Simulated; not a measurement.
# CsBiRe3, r2SCAN with spin-orbit coupling: a self-consistent calculation at fixed positions

Program: an electronic-structure code (development build), plane waves with its own PAW datasets. The cell is a known structure type with other elements put in, then strained and with its atoms displaced. It was generated, and needn't be a real material.

## Input

Lengths are in Å, energies in eV and positions fractional. Keys for the starting density, mixing and convergence are left out.

```yaml
crystal:
  lattice:
    - [4.907939, -0.012137, -0.034462]
    - [-0.012137, 4.982671, 0.008198]
    - [-0.034462, 0.008198, 4.97655]
  atoms:
    - { symbol: Cs, position: [0.005381, 0.000758, 0.98882] }
    - { symbol: Bi, position: [0.501196, 0.497791, 0.503347] }
    - { symbol: Re, position: [0.993882, 0.497779, 0.497773], spin: 2, spin_axis: [-0.00692, 0.00165, 0.99997] }
    - { symbol: Re, position: [0.493163, 0.994041, 0.503095], spin: -2, spin_axis: [-0.00692, 0.00165, 0.99997] }
    - { symbol: Re, position: [0.501897, 0.493027, 0.003058], spin: 2, spin_axis: [-0.00692, 0.00165, 0.99997] }
kpoints:
  mp_grid: { grid: [4, 4, 4], shift: [0.0, 0.5, 0.0] }
magnetization:
  noncollinear: true
  spin_orbit: true
scf:
  occupations: { method: fermi_dirac, width: 0.0443 }
hamiltonian:
  pseudopotentials: { kind: paw_fr }
  xc: r2scan
basis:
  ecutwfc: 500
```

## Result

- Free energy: -50603.2463 eV per cell, -10120.6493 eV per atom (its zero depends on the PAW datasets)
- Energy extrapolated to zero smearing: -50603.2302 eV per cell
- Valence electrons: 69
- k-points at the start of the run: 64
- Spin: spinor wavefunctions
- Total spin moment of the cell: about (0.0, 0.0, 1.4) μB

Electrons near each atom are the smooth valence density's integral over a sphere (radii in Å: Cs 1.40, Bi 1.40, Re 1.40). The spheres may overlap, only waves up to 11 Å⁻¹ are summed, and the values aren't ionic charges. The spin moments are the program's own, under a smooth weight round each atom that overlaps its neighbours', so an atom can show some of a neighbour's spin and they needn't add up to the total.

| Atom | Electrons | Spin moment (x, y, z), μB |
|---|---|---|
| Cs 1 | 6.76 | 0.00, 0.00, 0.02 |
| Bi 2 | 13.94 | 0.00, 0.00, 0.01 |
| Re 3 | 13.58 | -0.01, 0.00, 1.15 |
| Re 4 | 13.52 | 0.01, 0.00, -1.28 |
| Re 5 | 13.53 | -0.01, 0.00, 1.05 |

Long-wave Fourier components of the smooth valence density, as its integral over the cell times exp(-iG·r), in electrons:

| h k l | d, Å | Re | Im |
|---|---|---|---|
| 0 1 0 | 4.983 | -17.6 | -0.42 |
| 0 0 1 | 4.976 | -17.5 | 0.48 |
| 1 0 0 | 4.907 | -17.4 | -0.01 |
| 0 1 1 | 3.527 | 3.58 | 0.05 |
| 1 0 -1 | 3.519 | 3.55 | 0.01 |
| 0 1 -1 | 3.515 | 3.59 | -1.12 |
| 1 -1 0 | 3.505 | 3.53 | -1.13 |
| 1 1 0 | 3.488 | 3.56 | -1.06 |
| 1 0 1 | 3.470 | 3.52 | -0.10 |
| 1 -1 -1 | 2.882 | 18.7 | -0.27 |
| 1 1 -1 | 2.866 | 18.5 | 0.99 |
| 1 -1 1 | 2.849 | 18.4 | 0.03 |
| 1 1 1 | 2.846 | 18.3 | 1.28 |
| 0 2 0 | 2.491 | 27.8 | 1.41 |

This state isn't known to be the ground state.
